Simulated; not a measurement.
# Na4Mg2Pb2, LDA: a self-consistent calculation at fixed positions

Program: an electronic-structure code (development build), plane waves with its own PAW datasets. The cell is disordered. It was generated, and needn't be a real material.

## Input

Lengths are in Å, energies in eV and positions fractional. Keys for the starting density, mixing and convergence are left out.

```yaml
crystal:
  lattice:
    - [5.768696, -0.080816, 1.089312]
    - [0.373047, 6.251423, 0.69597]
    - [0.355694, 0.39529, 7.283151]
  atoms:
    - { symbol: Na, position: [0.797918, 0.544991, 0.606686] }
    - { symbol: Na, position: [0.365183, 0.458335, 0.405865] }
    - { symbol: Na, position: [0.952126, 0.124589, 0.379848] }
    - { symbol: Na, position: [0.184558, 0.834751, 0.725054] }
    - { symbol: Mg, position: [0.484386, 0.982035, 0.309569] }
    - { symbol: Mg, position: [0.995429, 0.649695, 0.160017] }
    - { symbol: Pb, position: [0.581755, 0.762309, 0.968377] }
    - { symbol: Pb, position: [0.132824, 0.296014, 0.87379] }
kpoints:
  mp_grid: { grid: [3, 3, 3], shift: [0.0, 0.5, 0.0] }
magnetization:
  spin_polarized: false
scf:
  occupations: { method: cold, width: 0.0227 }
  lower_state_search: "off"
hamiltonian:
  pseudopotentials: { kind: paw }
  xc: lda
basis:
  ecutwfc: 420
```

## Result

- Free energy: -32872.9705 eV per cell, -4109.1213 eV per atom (its zero depends on the PAW datasets)
- Energy extrapolated to zero smearing: -32872.9706 eV per cell
- Valence electrons: 84
- k-points at the start of the run: 14
- Spin: not polarised

Electrons near each atom are the smooth valence density's integral over a sphere (radii in Å: Na 1.40, Mg 1.40, Pb 1.40). The spheres may overlap, only waves up to 11 Å⁻¹ are summed, and the values aren't ionic charges.

| Atom | Electrons |
|---|---|
| Na 1 | 8.30 |
| Na 2 | 8.30 |
| Na 3 | 8.27 |
| Na 4 | 8.31 |
| Mg 5 | 8.79 |
| Mg 6 | 8.78 |
| Pb 7 | 12.02 |
| Pb 8 | 11.95 |

Long-wave Fourier components of the smooth valence density, as its integral over the cell times exp(-iG·r), in electrons:

| h k l | d, Å | Re | Im |
|---|---|---|---|
| 0 0 1 | 7.016 | 1.57 | -1.98 |
| 0 1 0 | 6.210 | -4.63 | 10.2 |
| 1 0 0 | 5.709 | 5.64 | -6.84 |
| 0 1 1 | 5.059 | -0.54 | 3.62 |
| 1 0 1 | 5.014 | 4.91 | 4.81 |
| 0 1 -1 | 4.327 | 1.51 | 14.7 |
| 1 1 0 | 4.261 | -14.2 | -11.8 |
| 1 1 1 | 4.189 | -2.29 | -2.63 |
| 1 -1 0 | 4.147 | 1.82 | 8.03 |
| 1 0 -1 | 4.008 | -4.10 | -7.05 |
| 1 -1 1 | 3.666 | 5.23 | 13.6 |
| 0 0 2 | 3.508 | -2.90 | 14.8 |
| 1 -1 -1 | 3.481 | -3.83 | 3.31 |
| 1 0 2 | 3.343 | 4.46 | 0.56 |

This state isn't known to be the ground state.
